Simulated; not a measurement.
# Ba6Ca3Os3O18, RPBE: a self-consistent calculation at fixed positions

Program: an electronic-structure code (development build), plane waves with its own PAW datasets. The cell is a slab in vacuum. It was generated, and needn't be a real material.

## Input

Lengths are in Å, energies in eV and positions fractional. Keys for the starting density, mixing and convergence are left out.

```yaml
crystal:
  lattice:
    - [5.963225, 0.0, 0.0]
    - [0.010005, 5.960299, 0.0]
    - [0.0, 0.0, 28.02568582]
  atoms:
    - { symbol: Ba, position: [0.895421, 0.5834, 0.38443392] }
    - { symbol: Ba, position: [0.390147, 0.14548, 0.53435059] }
    - { symbol: Ba, position: [0.869753, 0.64219, 0.67793423] }
    - { symbol: Ba, position: [0.376678, 0.113074, 0.38078352] }
    - { symbol: Ba, position: [0.889973, 0.618176, 0.53983805] }
    - { symbol: Ba, position: [0.380344, 0.140103, 0.68822251] }
    - { symbol: Ca, position: [0.394292, 0.60853, 0.30784524] }
    - { symbol: Ca, position: [0.861959, 0.108303, 0.45250164] }
    - { symbol: Ca, position: [0.352331, 0.610036, 0.6065943] }
    - { symbol: Os, position: [0.911693, 0.125523, 0.3032932], spin: 2.0 }
    - { symbol: Os, position: [0.396544, 0.627686, 0.45647129], spin: -2.0 }
    - { symbol: Os, position: [0.876586, 0.111035, 0.60390953], spin: 2.0 }
    - { symbol: O, position: [0.611961, 0.377703, 0.30628931] }
    - { symbol: O, position: [0.154132, 0.856457, 0.45964283] }
    - { symbol: O, position: [0.66466, 0.372642, 0.60707748] }
    - { symbol: O, position: [0.873635, 0.110641, 0.37249768] }
    - { symbol: O, position: [0.360964, 0.641705, 0.52837779] }
    - { symbol: O, position: [0.860831, 0.128513, 0.6824158] }
    - { symbol: O, position: [0.114307, 0.887798, 0.30688393] }
    - { symbol: O, position: [0.610392, 0.378884, 0.45376997] }
    - { symbol: O, position: [0.129954, 0.879355, 0.60681288] }
    - { symbol: O, position: [0.399809, 0.632869, 0.39116096] }
    - { symbol: O, position: [0.877615, 0.134105, 0.54224241] }
    - { symbol: O, position: [0.374082, 0.618543, 0.6967068] }
    - { symbol: O, position: [0.125899, 0.35667, 0.30521871] }
    - { symbol: O, position: [0.595411, 0.89578, 0.45335942] }
    - { symbol: O, position: [0.114976, 0.333761, 0.6114397] }
    - { symbol: O, position: [0.653906, 0.86551, 0.30883028] }
    - { symbol: O, position: [0.177607, 0.403856, 0.45904677] }
    - { symbol: O, position: [0.652011, 0.894593, 0.60873551] }
kpoints:
  mp_grid: { grid: [3, 3, 1], shift: [0.5, 0.5, 0.0] }
magnetization:
  spin_polarized: true
scf:
  occupations: { method: fermi_dirac }
hamiltonian:
  pseudopotentials: { kind: paw }
  xc: rpbe
efield:
  axis: 3
  dipole_correction: true
basis:
  ecutwfc: 420
```

## Result

- Free energy: -85671.4626 eV per cell, -2855.7154 eV per atom (its zero depends on the PAW datasets)
- Energy extrapolated to zero smearing: -85671.2888 eV per cell
- Valence electrons: 246
- k-points at the start of the run: 5
- Spin: collinear

Electrons near each atom are the smooth valence density's integral over a sphere (radii in Å: Ba 1.40, Ca 1.40, Os 1.40, O 0.95). The spheres may overlap, only waves up to 11 Å⁻¹ are summed, and the values aren't ionic charges. The spin moments are the program's own, from other spheres that don't overlap.

| Atom | Electrons | Spin moment, μB |
|---|---|---|
| Ba 1 | 7.36 | 0.00 |
| Ba 2 | 7.36 | 0.00 |
| Ba 3 | 7.35 | 0.01 |
| Ba 4 | 7.37 | 0.00 |
| Ba 5 | 7.38 | 0.00 |
| Ba 6 | 7.32 | 0.00 |
| Ca 7 | 9.10 | 0.00 |
| Ca 8 | 8.87 | 0.00 |
| Ca 9 | 8.89 | 0.00 |
| Os 10 | 15.01 | 0.72 |
| Os 11 | 15.70 | -0.70 |
| Os 12 | 15.79 | 0.62 |
| O 13 | 5.60 | 0.03 |
| O 14 | 5.66 | -0.04 |
| O 15 | 5.67 | 0.08 |
| O 16 | 5.65 | 0.05 |
| O 17 | 5.67 | -0.05 |
| O 18 | 5.54 | 0.03 |
| O 19 | 5.65 | 0.16 |
| O 20 | 5.70 | -0.07 |
| O 21 | 5.68 | 0.08 |
| O 22 | 5.75 | -0.09 |
| O 23 | 5.83 | 0.10 |
| O 24 | 5.48 | -0.03 |
| O 25 | 5.67 | 0.11 |
| O 26 | 5.72 | -0.06 |
| O 27 | 5.71 | 0.05 |
| O 28 | 5.53 | 0.13 |
| O 29 | 5.72 | -0.08 |
| O 30 | 5.72 | 0.12 |

Long-wave Fourier components of the smooth valence density, as its integral over the cell times exp(-iG·r), in electrons:

| h k l | d, Å | Re | Im |
|---|---|---|---|
| 0 0 1 | 28.026 | -171 | -14.5 |
| 0 0 2 | 14.013 | 24.4 | 4.52 |
| 0 0 3 | 9.342 | 52.2 | 16.4 |
| 0 0 4 | 7.006 | -24.4 | -13.8 |
| 1 0 0 | 5.963 | 2.79 | 2.44 |
| 0 1 0 | 5.960 | 4.18 | -5.62 |
| 1 0 1 | 5.833 | 0.12 | 0.95 |
| 1 0 -1 | 5.833 | 2.41 | -0.51 |
| 0 1 1 | 5.830 | -1.41 | 0.89 |
| 0 1 -1 | 5.830 | -0.09 | 0.60 |
| 0 0 5 | 5.605 | -20.2 | -19.1 |
| 1 0 2 | 5.487 | -3.12 | -15.5 |
| 1 0 -2 | 5.487 | -15.3 | 3.26 |
| 0 1 2 | 5.485 | -10.5 | 3.22 |

This state isn't known to be the ground state.
